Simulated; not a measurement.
# O6F2K6C2, PBE: a self-consistent calculation at fixed positions

Program: an electronic-structure code (development build), plane waves with its own PAW datasets. The cell is a slab in vacuum. It was generated, and needn't be a real material.

## Input

Lengths are in Å, energies in eV and positions fractional. Keys for the starting density, mixing and convergence are left out.

```yaml
crystal:
  lattice:
    - [6.967723, 0.0, 0.0]
    - [2.888564, 6.626042, 0.0]
    - [0.0, 0.0, 14.791916]
  atoms:
    - { symbol: O, position: [0.937221, 0.81338, 0.287408] }
    - { symbol: O, position: [0.022134, 0.873699, 0.145689] }
    - { symbol: O, position: [0.717505, 0.104286, 0.216727] }
    - { symbol: O, position: [0.481806, 0.713379, 0.347783] }
    - { symbol: O, position: [0.130357, 0.320575, 0.083907] }
    - { symbol: O, position: [0.428741, 0.091664, 0.013887] }
    - { symbol: F, position: [0.211041, 0.266947, 0.316114] }
    - { symbol: F, position: [0.574606, 0.596796, 0.114744] }
    - { symbol: K, position: [0.784117, 0.21543, 0.03908] }
    - { symbol: K, position: [0.578871, 0.073267, 0.391096] }
    - { symbol: K, position: [0.32851, 0.492764, 0.214043] }
    - { symbol: K, position: [0.375492, 0.971521, 0.189798] }
    - { symbol: K, position: [0.842253, 0.450513, 0.241562] }
    - { symbol: K, position: [0.826732, 0.689878, 0.010996] }
    - { symbol: C, position: [0.893132, 0.933437, 0.215859] }
    - { symbol: C, position: [0.2593, 0.259451, 0.016542] }
kpoints:
  mp_grid: { grid: [3, 3, 1], shift: [0.5, 0.5, 0.0] }
magnetization:
  spin_polarized: false
scf:
  occupations: { method: fermi_dirac }
  lower_state_search: "off"
hamiltonian:
  pseudopotentials: { kind: paw }
  xc: pbe
basis:
  ecutwfc: 420
```

## Result

- Free energy: -14753.5561 eV per cell, -922.0973 eV per atom (its zero depends on the PAW datasets)
- Energy extrapolated to zero smearing: -14753.3411 eV per cell
- Valence electrons: 112
- k-points at the start of the run: 5
- Spin: not polarised

Electrons near each atom are the smooth valence density's integral over a sphere (radii in Å: O 0.95, F 0.96, K 1.40, C 1.06). The spheres may overlap, only waves up to 11 Å⁻¹ are summed, and the values aren't ionic charges.

| Atom | Electrons |
|---|---|
| O 1 | 5.82 |
| O 2 | 5.86 |
| O 3 | 5.84 |
| O 4 | 5.29 |
| O 5 | 5.85 |
| O 6 | 5.80 |
| F 7 | 6.67 |
| F 8 | 6.68 |
| K 9 | 7.82 |
| K 10 | 7.81 |
| K 11 | 7.85 |
| K 12 | 7.84 |
| K 13 | 7.84 |
| K 14 | 7.80 |
| C 15 | 5.47 |
| C 16 | 4.89 |

Long-wave Fourier components of the smooth valence density, as the integral over the cell of the density times exp(-iG·r), in electrons:

| h k l | d, Å | Re | Im |
|---|---|---|---|
| 0 0 1 | 14.792 | 34.0 | -73.7 |
| 0 0 2 | 7.396 | -13.4 | -16.5 |
| 0 1 0 | 6.626 | 6.60 | -6.69 |
| 1 0 0 | 6.387 | -5.64 | 6.37 |
| 0 1 1 | 6.047 | -3.41 | -8.40 |
| 0 1 -1 | 6.047 | -2.19 | -1.76 |
| 1 1 0 | 5.934 | -14.6 | 4.48 |
| 1 0 1 | 5.864 | 7.11 | 6.68 |
| 1 0 -1 | 5.864 | 4.75 | 1.84 |
| 1 1 1 | 5.507 | -0.01 | -1.16 |
| 1 1 -1 | 5.507 | -7.36 | -6.27 |
| 0 1 2 | 4.935 | 1.74 | -3.44 |
| 0 1 -2 | 4.935 | 1.78 | -11.5 |
| 0 0 3 | 4.931 | 13.1 | -1.01 |

This state isn't known to be the ground state.
